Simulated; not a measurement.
# Te2OsNi6, a composed functional: a self-consistent calculation at fixed positions

Program: an electronic-structure code (development build), plane waves with its own PAW datasets. The cell is a slab in vacuum. It was generated, and needn't be a real material.

## Input

Lengths are in Å, energies in eV and positions fractional. Keys for the starting density, mixing and convergence are left out.

```yaml
crystal:
  lattice:
    - [3.620687, 0.0, 0.0]
    - [0.11034, -7.010956, 0.0]
    - [0.0, 0.0, 21.6707433]
  atoms:
    - { symbol: Te, position: [0.98363, 0.960132, 0.57813616] }
    - { symbol: Te, position: [0.021444, 0.432105, 0.4946071] }
    - { symbol: Os, position: [0.482679, 0.932553, 0.39223389] }
    - { symbol: Ni, position: [0.486821, 0.562711, 0.39720644] }
    - { symbol: Ni, position: [0.482439, 0.141562, 0.50439839] }
    - { symbol: Ni, position: [0.468711, 0.658286, 0.5671107] }
    - { symbol: Ni, position: [0.035821, 0.168755, 0.39505167] }
    - { symbol: Ni, position: [0.964553, 0.346106, 0.60776611] }
    - { symbol: Ni, position: [0.994874, 0.815496, 0.45669929] }
kpoints:
  mp_grid: { grid: [5, 3, 1], shift: [0.0, 0.5, 0.0] }
magnetization:
  spin_polarized: false
scf:
  occupations: { method: cold, width: 0.0795 }
  lower_state_search: "off"
hamiltonian:
  pseudopotentials: { kind: paw }
  xc: { exchange: r2scan, correlation: pbe }
efield:
  axis: 3
  dipole_correction: true
basis:
  ecutwfc: 500
```

## Result

- Free energy: -60440.1495 eV per cell, -6715.5722 eV per atom (its zero depends on the PAW datasets)
- Energy extrapolated to zero smearing: -60440.1512 eV per cell
- Valence electrons: 156
- k-points at the start of the run: 8
- Spin: not polarised

Electrons near each atom are the smooth valence density's integral over a sphere (radii in Å: Te 1.40, Os 1.40, Ni 1.38). The spheres may overlap, only waves up to 11 Å⁻¹ are summed, and the values aren't ionic charges.

| Atom | Electrons |
|---|---|
| Te 1 | 14.04 |
| Te 2 | 14.08 |
| Os 3 | 14.66 |
| Ni 4 | 17.10 |
| Ni 5 | 17.35 |
| Ni 6 | 17.18 |
| Ni 7 | 17.45 |
| Ni 8 | 17.15 |
| Ni 9 | 17.54 |

Long-wave Fourier components of the smooth valence density, as its integral over the cell times exp(-iG·r), in electrons:

| h k l | d, Å | Re | Im |
|---|---|---|---|
| 0 0 1 | 21.671 | -136 | -10.5 |
| 0 0 2 | 10.835 | 84.1 | 15.0 |
| 0 0 3 | 7.224 | -22.6 | -11.0 |
| 0 1 0 | 7.011 | 5.15 | -2.07 |
| 0 1 1 | 6.671 | -0.60 | -7.40 |
| 0 1 -1 | 6.671 | -8.71 | 8.92 |
| 0 1 2 | 5.886 | -2.38 | 14.4 |
| 0 1 -2 | 5.886 | 9.45 | -10.3 |
| 0 0 4 | 5.418 | -25.0 | 1.23 |
| 0 1 3 | 5.031 | 2.28 | -14.4 |
| 0 1 -3 | 5.031 | -7.33 | 7.25 |
| 0 0 5 | 4.334 | 44.5 | 8.69 |
| 0 1 4 | 4.287 | 0.17 | 6.11 |
| 0 1 -4 | 4.287 | 3.85 | -4.18 |

This state isn't known to be the ground state.
